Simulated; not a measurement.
# Au6Sn6K2Si, r2SCAN: a self-consistent calculation at fixed positions

Program: an electronic-structure code (development build), plane waves with its own PAW datasets. The cell is a crystal's, with a point defect. It was generated, and needn't be a real material.

## Input

Lengths are in Å, energies in eV and positions fractional. Keys for the starting density, mixing and convergence are left out.

```yaml
crystal:
  lattice:
    - [4.573661, 0.0057, -0.01207]
    - [0.009365, 7.886956, -0.215088]
    - [-0.024004, -0.260354, 9.473681]
  atoms:
    - { symbol: Au, position: [0.241217, 0.22757, 0.060098] }
    - { symbol: Au, position: [0.747481, 0.732662, 0.916029] }
    - { symbol: Au, position: [0.292891, 0.526962, 0.572354] }
    - { symbol: Au, position: [0.227628, 0.969967, 0.585867] }
    - { symbol: Au, position: [0.711628, 0.465054, 0.395155] }
    - { symbol: Au, position: [0.75602, 0.032365, 0.431864] }
    - { symbol: Sn, position: [0.292191, 0.264145, 0.37782] }
    - { symbol: Sn, position: [0.763974, 0.761433, 0.614138] }
    - { symbol: Sn, position: [0.244502, 0.554543, 0.890342] }
    - { symbol: Sn, position: [0.262836, 0.943661, 0.88867] }
    - { symbol: Sn, position: [0.775092, 0.44582, 0.101867] }
    - { symbol: Sn, position: [0.755477, 0.07527, 0.138449] }
    - { symbol: K, position: [0.238181, 0.76428, 0.245098] }
    - { symbol: K, position: [0.726369, 0.222511, 0.737678] }
    - { symbol: Si, position: [0.345289, 0.437217, 0.170888] }
kpoints:
  mp_grid: { grid: [4, 3, 2], shift: [0.5, 0.5, 0.0] }
magnetization:
  spin_polarized: false
scf:
  occupations: { method: fermi_dirac }
  lower_state_search: "off"
hamiltonian:
  pseudopotentials: { kind: paw }
  xc: r2scan
basis:
  ecutwfc: 500
```

## Result

- Free energy: -118932.1570 eV per cell, -7928.8105 eV per atom (its zero depends on the PAW datasets)
- Energy extrapolated to zero smearing: -118932.0620 eV per cell
- Valence electrons: 220
- k-points at the start of the run: 12
- Spin: not polarised

Electrons near each atom are the smooth valence density's integral over a sphere (radii in Å: Au 1.40, Sn 1.40, K 1.40, Si 1.40). The spheres may overlap, only waves up to 11 Å⁻¹ are summed, and the values aren't ionic charges.

| Atom | Electrons |
|---|---|
| Au 1 | 18.48 |
| Au 2 | 17.98 |
| Au 3 | 17.93 |
| Au 4 | 17.93 |
| Au 5 | 18.05 |
| Au 6 | 17.92 |
| Sn 7 | 12.46 |
| Sn 8 | 12.20 |
| Sn 9 | 12.30 |
| Sn 10 | 12.28 |
| Sn 11 | 12.75 |
| Sn 12 | 12.30 |
| K 13 | 7.93 |
| K 14 | 7.87 |
| Si 15 | 5.15 |

Long-wave Fourier components of the smooth valence density, as its integral over the cell times exp(-iG·r), in electrons:

| h k l | d, Å | Re | Im |
|---|---|---|---|
| 0 0 1 | 9.463 | -9.00 | -3.57 |
| 0 1 0 | 7.878 | -1.38 | -3.52 |
| 0 1 -1 | 6.224 | 30.9 | -6.51 |
| 0 1 1 | 5.898 | -38.9 | 4.72 |
| 0 0 2 | 4.731 | 42.0 | 0.48 |
| 1 0 0 | 4.574 | -6.53 | -1.57 |
| 0 1 -2 | 4.158 | 8.02 | 6.06 |
| 1 0 -1 | 4.126 | -8.45 | -4.78 |
| 1 0 1 | 4.110 | 21.3 | -2.01 |
| 0 1 2 | 3.962 | -8.92 | -7.67 |
| 1 1 0 | 3.959 | -2.05 | 3.58 |
| 1 -1 0 | 3.952 | 19.4 | -3.93 |
| 0 2 0 | 3.939 | 23.9 | -4.13 |
| 0 2 -1 | 3.709 | -34.9 | -5.21 |

This state isn't known to be the ground state.
